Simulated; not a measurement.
# TeO2Tb2, PBE: a self-consistent calculation at fixed positions

Program: an electronic-structure code (development build), plane waves with its own PAW datasets. The cell matches entry 1522152 of the Crystallography Open Database, at 1.012 times its volume per atom.

## Input

Lengths are in Å, energies in eV and positions fractional. Keys for the starting density, mixing and convergence are left out.

```yaml
crystal:
  lattice:
    - [0.0, 3.955001, 0.0]
    - [3.955001, 0.0, 0.0]
    - [1.9775, 1.9775, -6.252453]
  atoms:
    - { symbol: Te, position: [0.0, 0.0, 0.0] }
    - { symbol: O, position: [0.25, 0.75, 0.5] }
    - { symbol: O, position: [0.75, 0.25, 0.5] }
    - { symbol: Tb, position: [0.33894, 0.33894, 0.32212] }
    - { symbol: Tb, position: [0.66106, 0.66106, 0.67788] }
kpoints:
  mp_grid: { grid: [5, 5, 3], shift: [0.5, 0.5, 0.5] }
magnetization:
  spin_polarized: false
scf:
  occupations: { method: fermi_dirac }
  lower_state_search: "off"
hamiltonian:
  pseudopotentials: { kind: paw }
  xc: pbe
basis:
  ecutwfc: 420
```

## Result

- Free energy: -28000.7200 eV per cell, -5600.1440 eV per atom (its zero depends on the PAW datasets)
- Energy extrapolated to zero smearing: -27999.9703 eV per cell
- Valence electrons: 66
- k-points at the start of the run: 24
- Spin: not polarised

Electrons near each atom are the smooth valence density's integral over a sphere (radii in Å: Te 1.40, O 0.95, Tb 1.40). The spheres may overlap, only waves up to 11 Å⁻¹ are summed, and the values aren't ionic charges.

| Atom | Electrons |
|---|---|
| Te 1 | 14.14 |
| O 2 | 5.70 |
| O 3 | 5.70 |
| Tb 4 | 16.95 |
| Tb 5 | 16.95 |

Long-wave Fourier components of the smooth valence density, as its integral over the cell times exp(-iG·r), in electrons:

| h k l | d, Å | Re | Im |
|---|---|---|---|
| 0 0 1 | 6.253 | -11.9 | 0.00 |
| 0 1 0 | 3.771 | -3.06 | 0.00 |
| 0 1 1 | 3.771 | -3.06 | 0.00 |
| 1 0 0 | 3.771 | -3.06 | 0.00 |
| 1 0 1 | 3.771 | -3.06 | 0.00 |
| 0 0 2 | 3.126 | 4.22 | 0.00 |
| 0 1 2 | 2.869 | 31.4 | 0.00 |
| 0 1 -1 | 2.869 | 31.4 | 0.00 |
| 1 0 2 | 2.869 | 31.4 | 0.00 |
| 1 0 -1 | 2.869 | 31.4 | 0.00 |
| 1 1 1 | 2.797 | 22.1 | 0.00 |
| 1 -1 0 | 2.797 | 22.1 | 0.00 |
| 1 1 0 | 2.553 | 7.14 | 0.00 |
| 1 1 2 | 2.553 | 7.14 | 0.00 |

This state isn't known to be the ground state.
